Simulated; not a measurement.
# Ni2Cl2, B3LYP: a self-consistent calculation at fixed positions

Program: an electronic-structure code (development build), plane waves with its own PAW datasets. The cell is a known structure type with other elements put in, at an estimated volume. It was generated, and needn't be a real material.

## Input

Lengths are in Å, energies in eV and positions fractional. Keys for the starting density, mixing and convergence are left out.

```yaml
crystal:
  lattice:
    - [3.83387723, 0.0, 0.0]
    - [-1.91693862, 3.32023851, 0.0]
    - [0.0, 0.0, 6.14435138]
  atoms:
    - { symbol: Ni, position: [0.66667, 0.33333, 0.0], spin: 2.0 }
    - { symbol: Ni, position: [0.33334, 0.66667, 0.5], spin: 2.0 }
    - { symbol: Cl, position: [0.66667, 0.33333, 0.345] }
    - { symbol: Cl, position: [0.33334, 0.66667, 0.845] }
kpoints:
  mp_grid: { grid: [5, 5, 3], shift: [0, 0, 0] }
magnetization:
  spin_polarized: true
scf:
  occupations: { method: fermi_dirac, width: 0.0319 }
hamiltonian:
  pseudopotentials: { kind: paw }
  xc: b3lyp
basis:
  ecutwfc: 420
```

## Result

- Free energy: -13862.8954 eV per cell, -3465.7238 eV per atom (its zero depends on the PAW datasets)
- Energy extrapolated to zero smearing: -13862.8954 eV per cell
- Valence electrons: 50
- k-points at the start of the run: 10
- Spin: collinear
- Total spin moment of the cell: about 2.0 μB

Electrons near each atom are the smooth valence density's integral over a sphere (radii in Å: Ni 1.38, Cl 1.28). The spheres may overlap, only waves up to 11 Å⁻¹ are summed, and the values aren't ionic charges. The spin moments are the program's own, from other spheres that don't overlap.

| Atom | Electrons | Spin moment, μB |
|---|---|---|
| Ni 1 | 17.57 | 0.93 |
| Ni 2 | 17.59 | 0.89 |
| Cl 3 | 6.43 | 0.02 |
| Cl 4 | 6.42 | 0.04 |

Long-wave Fourier components of the smooth valence density, as its integral over the cell times exp(-iG·r), in electrons:

| h k l | d, Å | Re | Im |
|---|---|---|---|
| 0 0 1 | 6.144 | -0.04 | 0.01 |
| 0 1 0 | 3.320 | -18.2 | 0.00 |
| 1 0 0 | 3.320 | -18.2 | 0.00 |
| 1 -1 0 | 3.320 | -18.2 | -0.07 |
| 0 0 2 | 3.072 | 25.0 | 6.69 |
| 0 1 1 | 2.921 | -4.87 | -20.0 |
| 0 1 -1 | 2.921 | 4.85 | -20.0 |
| 1 0 1 | 2.921 | 4.85 | 20.0 |
| 1 0 -1 | 2.921 | -4.87 | 20.0 |
| 1 -1 1 | 2.921 | -4.93 | -20.2 |
| 1 -1 -1 | 2.921 | 4.91 | -20.1 |
| 0 1 2 | 2.255 | -10.8 | -1.71 |
| 0 1 -2 | 2.255 | -11.0 | 1.89 |
| 1 0 2 | 2.255 | -11.0 | -1.89 |

This state isn't known to be the ground state.
